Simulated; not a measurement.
# HK2Cl6, PBE: a self-consistent calculation at fixed positions

Program: an electronic-structure code (development build), plane waves with its own PAW datasets. The cell is a known structure type with other elements put in, at an estimated volume. It was generated, and needn't be a real material.

## Input

Lengths are in Å, energies in eV and positions fractional. Keys for the starting density, mixing and convergence are left out.

```yaml
crystal:
  lattice:
    - [0.0, 4.835081, 4.835081]
    - [4.835081, 0.0, 4.835081]
    - [4.835081, 4.835081, 0.0]
  atoms:
    - { symbol: H, position: [0.0, 0.0, 0.0] }
    - { symbol: K, position: [0.25, 0.25, 0.25] }
    - { symbol: K, position: [0.75, 0.75, 0.75] }
    - { symbol: Cl, position: [0.76, 0.24, 0.24] }
    - { symbol: Cl, position: [0.24, 0.76, 0.24] }
    - { symbol: Cl, position: [0.24, 0.76, 0.76] }
    - { symbol: Cl, position: [0.76, 0.24, 0.76] }
    - { symbol: Cl, position: [0.24, 0.24, 0.76] }
    - { symbol: Cl, position: [0.76, 0.76, 0.24] }
kpoints:
  mp_grid: { grid: [3, 3, 3], shift: [0.0, 0.0, 0.0] }
magnetization:
  spin_polarized: false
scf:
  occupations: { method: fermi_dirac, width: 0.0103 }
  lower_state_search: "off"
hamiltonian:
  pseudopotentials: { kind: paw }
  xc: pbe
basis:
  ecutwfc: 420
```

## Result

- Free energy: -9572.2771 eV per cell, -1063.5863 eV per atom (its zero depends on the PAW datasets)
- Energy extrapolated to zero smearing: -9572.2698 eV per cell
- Valence electrons: 61
- k-points at the start of the run: 4
- Spin: not polarised

Electrons near each atom are the smooth valence density's integral over a sphere (radii in Å: H 0.66, K 1.40, Cl 1.28). The spheres may overlap, only waves up to 11 Å⁻¹ are summed, and the values aren't ionic charges.

| Atom | Electrons |
|---|---|
| H 1 | 0.33 |
| K 2 | 7.80 |
| K 3 | 7.80 |
| Cl 4 | 6.00 |
| Cl 5 | 6.00 |
| Cl 6 | 6.00 |
| Cl 7 | 6.00 |
| Cl 8 | 6.00 |
| Cl 9 | 6.00 |

Long-wave Fourier components of the smooth valence density, as its integral over the cell times exp(-iG·r), in electrons:

| h k l | d, Å | Re | Im |
|---|---|---|---|
| 0 0 1 | 5.583 | 2.90 | 0.00 |
| 0 1 0 | 5.583 | 2.90 | 0.00 |
| 1 0 0 | 5.583 | 2.90 | 0.00 |
| 1 1 1 | 5.583 | 2.90 | 0.00 |
| 0 1 1 | 4.835 | -2.13 | 0.00 |
| 1 0 1 | 4.835 | -2.13 | 0.00 |
| 1 1 0 | 4.835 | -2.13 | 0.00 |
| 0 1 -1 | 3.419 | 3.63 | 0.00 |
| 1 0 -1 | 3.419 | 3.63 | 0.00 |
| 1 1 2 | 3.419 | 3.63 | 0.00 |
| 1 2 1 | 3.419 | 3.63 | 0.00 |
| 1 -1 0 | 3.419 | 3.63 | 0.00 |
| 2 1 1 | 3.419 | 3.63 | 0.00 |
| 0 0 2 | 2.792 | -27.4 | 0.00 |

This state isn't known to be the ground state.
